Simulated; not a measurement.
# Pb2Cl2, a composed functional: a self-consistent calculation at fixed positions

Program: an electronic-structure code (development build), plane waves with its own PAW datasets. The cell is a known structure type with other elements put in, at an estimated volume. It was generated, and needn't be a real material.

## Input

Lengths are in Å, energies in eV and positions fractional. Keys for the starting density, mixing and convergence are left out.

```yaml
crystal:
  lattice:
    - [0.0, 4.601034, 0.0]
    - [4.601034, 0.0, 0.0]
    - [2.300517, 2.300517, -5.604615]
  atoms:
    - { symbol: Pb, position: [0.116, 0.116, 0.768] }
    - { symbol: Pb, position: [0.884, 0.884, 0.232] }
    - { symbol: Cl, position: [0.347, 0.347, 0.306] }
    - { symbol: Cl, position: [0.653, 0.653, 0.694] }
kpoints:
  mp_grid: { grid: [4, 4, 3], shift: [0.0, 0.0, 0.5] }
magnetization:
  spin_polarized: false
scf:
  occupations: { method: cold, width: 0.0104 }
  lower_state_search: "off"
hamiltonian:
  pseudopotentials: { kind: paw }
  xc: { exchange: r2scan, correlation: pbe }
basis:
  ecutwfc: 500
```

## Result

- Free energy: -26006.1424 eV per cell, -6501.5356 eV per atom (its zero depends on the PAW datasets)
- Energy extrapolated to zero smearing: -26006.1423 eV per cell
- Valence electrons: 42
- k-points at the start of the run: 17
- Spin: not polarised

Electrons near each atom are the smooth valence density's integral over a sphere (radii in Å: Pb 1.40, Cl 1.28). The spheres may overlap, only waves up to 11 Å⁻¹ are summed, and the values aren't ionic charges.

| Atom | Electrons |
|---|---|
| Pb 1 | 11.98 |
| Pb 2 | 11.98 |
| Cl 3 | 6.22 |
| Cl 4 | 6.22 |

Long-wave Fourier components of the smooth valence density, as its integral over the cell times exp(-iG·r), in electrons:

| h k l | d, Å | Re | Im |
|---|---|---|---|
| 0 0 1 | 5.605 | -1.30 | 0.00 |
| 0 1 0 | 4.256 | 8.96 | 0.00 |
| 0 1 1 | 4.256 | 8.96 | 0.00 |
| 1 0 0 | 4.256 | 8.96 | 0.00 |
| 1 0 1 | 4.256 | 8.96 | 0.00 |
| 1 1 1 | 3.253 | 23.9 | 0.00 |
| 1 -1 0 | 3.253 | 23.9 | 0.00 |
| 0 1 2 | 2.901 | -1.71 | 0.00 |
| 0 1 -1 | 2.901 | -1.71 | 0.00 |
| 1 0 2 | 2.901 | -1.71 | 0.00 |
| 1 0 -1 | 2.901 | -1.71 | 0.00 |
| 1 1 0 | 2.814 | -0.62 | 0.00 |
| 1 1 2 | 2.814 | -0.62 | 0.00 |
| 1 -1 1 | 2.814 | -0.62 | 0.00 |

This state isn't known to be the ground state.
